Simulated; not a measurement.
# Sb3P3, r2SCAN: a self-consistent calculation at fixed positions

Program: an electronic-structure code (development build), plane waves with its own PAW datasets. The cell is a slab in vacuum. It was generated, and needn't be a real material.

## Input

Lengths are in Å, energies in eV and positions fractional. Keys for the starting density, mixing and convergence are left out.

```yaml
crystal:
  lattice:
    - [3.971708, 0.0, 0.0]
    - [-0.000772, 3.964741, 0.0]
    - [0.0, 0.0, 22.63855808]
  atoms:
    - { symbol: Sb, position: [0.73786, 0.234456, 0.37687045] }
    - { symbol: Sb, position: [0.257115, 0.762769, 0.50249206] }
    - { symbol: Sb, position: [0.757623, 0.28195, 0.62453439] }
    - { symbol: P, position: [0.255934, 0.748022, 0.37546561] }
    - { symbol: P, position: [0.755299, 0.249015, 0.4951931] }
    - { symbol: P, position: [0.243343, 0.763649, 0.62176721] }
kpoints:
  mp_grid: { grid: [5, 5, 1], shift: [0.0, 0.0, 0.0] }
magnetization:
  spin_polarized: false
scf:
  occupations: { method: fermi_dirac }
  lower_state_search: "off"
hamiltonian:
  pseudopotentials: { kind: paw }
  xc: r2scan
efield:
  axis: 3
  dipole_correction: true
  amplitude: -0.118
basis:
  ecutwfc: 500
```

## Result

- Free energy: -21773.1017 eV per cell, -3628.8503 eV per atom (its zero depends on the PAW datasets)
- Energy extrapolated to zero smearing: -21773.0494 eV per cell
- Valence electrons: 60
- k-points at the start of the run: 13
- Spin: not polarised

Electrons near each atom are the smooth valence density's integral over a sphere (radii in Å: Sb 1.40, P 1.39). The spheres may overlap, only waves up to 11 Å⁻¹ are summed, and the values aren't ionic charges.

| Atom | Electrons |
|---|---|
| Sb 1 | 12.96 |
| Sb 2 | 12.98 |
| Sb 3 | 12.93 |
| P 4 | 4.31 |
| P 5 | 4.42 |
| P 6 | 4.36 |

Long-wave Fourier components of the smooth valence density, as its integral over the cell times exp(-iG·r), in electrons:

| h k l | d, Å | Re | Im |
|---|---|---|---|
| 0 0 1 | 22.639 | -47.8 | 0.13 |
| 0 0 2 | 11.319 | 19.6 | -0.18 |
| 0 0 3 | 7.546 | 6.76 | 0.14 |
| 0 0 4 | 5.660 | -16.3 | -0.14 |
| 0 0 5 | 4.528 | 6.96 | 0.25 |
| 1 0 0 | 3.972 | -0.68 | 7.83 |
| 0 1 0 | 3.965 | -0.02 | -7.63 |
| 1 0 1 | 3.912 | 0.70 | -2.22 |
| 1 0 -1 | 3.912 | 0.48 | -4.33 |
| 0 1 1 | 3.905 | -0.47 | 1.15 |
| 0 1 -1 | 3.905 | -0.02 | 5.15 |
| 0 0 6 | 3.773 | 11.6 | -0.50 |
| 1 0 2 | 3.748 | -0.82 | -9.00 |
| 1 0 -2 | 3.748 | 0.04 | -6.07 |

This state isn't known to be the ground state.
